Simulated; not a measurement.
# O8Ca4, a composed functional: a self-consistent calculation at fixed positions

Program: an electronic-structure code (development build), plane waves with its own PAW datasets. The cell is a known structure type with other elements put in, then strained and with its atoms displaced. It was generated, and needn't be a real material.

## Input

Lengths are in Å, energies in eV and positions fractional. Keys for the starting density, mixing and convergence are left out.

```yaml
crystal:
  lattice:
    - [2.692755, 4.762829, -0.008632]
    - [-2.791328, 4.81974, 0.005489]
    - [-0.022906, -0.002944, 8.831613]
  atoms:
    - { symbol: O, position: [0.985345, 0.997575, 0.005798] }
    - { symbol: O, position: [0.003724, 0.97904, 0.505437] }
    - { symbol: O, position: [0.821757, 0.831045, 0.249525] }
    - { symbol: O, position: [0.164931, 0.668035, 0.746218] }
    - { symbol: O, position: [0.331829, 0.826371, 0.24553] }
    - { symbol: O, position: [0.184508, 0.170251, 0.756625] }
    - { symbol: O, position: [0.826688, 0.334811, 0.249213] }
    - { symbol: O, position: [0.658904, 0.163001, 0.757153] }
    - { symbol: Ca, position: [0.328695, 0.333084, 0.053098] }
    - { symbol: Ca, position: [0.661643, 0.660019, 0.562466] }
    - { symbol: Ca, position: [0.331968, 0.337452, 0.441664] }
    - { symbol: Ca, position: [0.67316, 0.686246, 0.944208] }
kpoints:
  mp_grid: { grid: [4, 4, 2], shift: [0.0, 0.5, 0.5] }
magnetization:
  spin_polarized: false
scf:
  occupations: { method: methfessel_paxton, width: 0.0569 }
  lower_state_search: "off"
hamiltonian:
  pseudopotentials: { kind: paw }
  xc: { exchange: pbe, correlation: pbe }
basis:
  ecutwfc: 420
```

## Result

- Free energy: -11785.6216 eV per cell, -982.1351 eV per atom (its zero depends on the PAW datasets)
- Energy extrapolated to zero smearing: -11785.6221 eV per cell
- Valence electrons: 88
- k-points at the start of the run: 16
- Spin: not polarised

Electrons near each atom are the smooth valence density's integral over a sphere (radii in Å: O 0.95, Ca 1.40). The spheres may overlap, only waves up to 11 Å⁻¹ are summed, and the values aren't ionic charges.

| Atom | Electrons |
|---|---|
| O 1 | 5.21 |
| O 2 | 5.22 |
| O 3 | 5.22 |
| O 4 | 5.22 |
| O 5 | 5.21 |
| O 6 | 5.24 |
| O 7 | 5.22 |
| O 8 | 5.22 |
| Ca 9 | 8.18 |
| Ca 10 | 8.17 |
| Ca 11 | 8.17 |
| Ca 12 | 8.18 |

Long-wave Fourier components of the smooth valence density, as the integral over the cell of the density times exp(-iG·r), in electrons:

| h k l | d, Å | Re | Im |
|---|---|---|---|
| 0 0 1 | 8.832 | 0.82 | 0.33 |
| 0 1 0 | 4.802 | 1.77 | 1.35 |
| 1 1 0 | 4.790 | 0.05 | 2.14 |
| 1 0 0 | 4.717 | 0.81 | 0.15 |
| 0 0 2 | 4.416 | -0.06 | -0.53 |
| 0 1 1 | 4.226 | 2.19 | -0.13 |
| 1 1 -1 | 4.212 | -0.28 | 1.65 |
| 0 1 -1 | 4.211 | 0.62 | -1.00 |
| 1 1 1 | 4.210 | -3.11 | -0.77 |
| 1 0 -1 | 4.169 | -1.14 | 1.22 |
| 1 0 1 | 4.152 | 1.60 | 0.41 |
| 0 1 2 | 3.257 | -2.20 | 0.71 |
| 1 1 -2 | 3.248 | -2.44 | 2.62 |
| 1 1 2 | 3.246 | -4.86 | -0.48 |

This state isn't known to be the ground state.
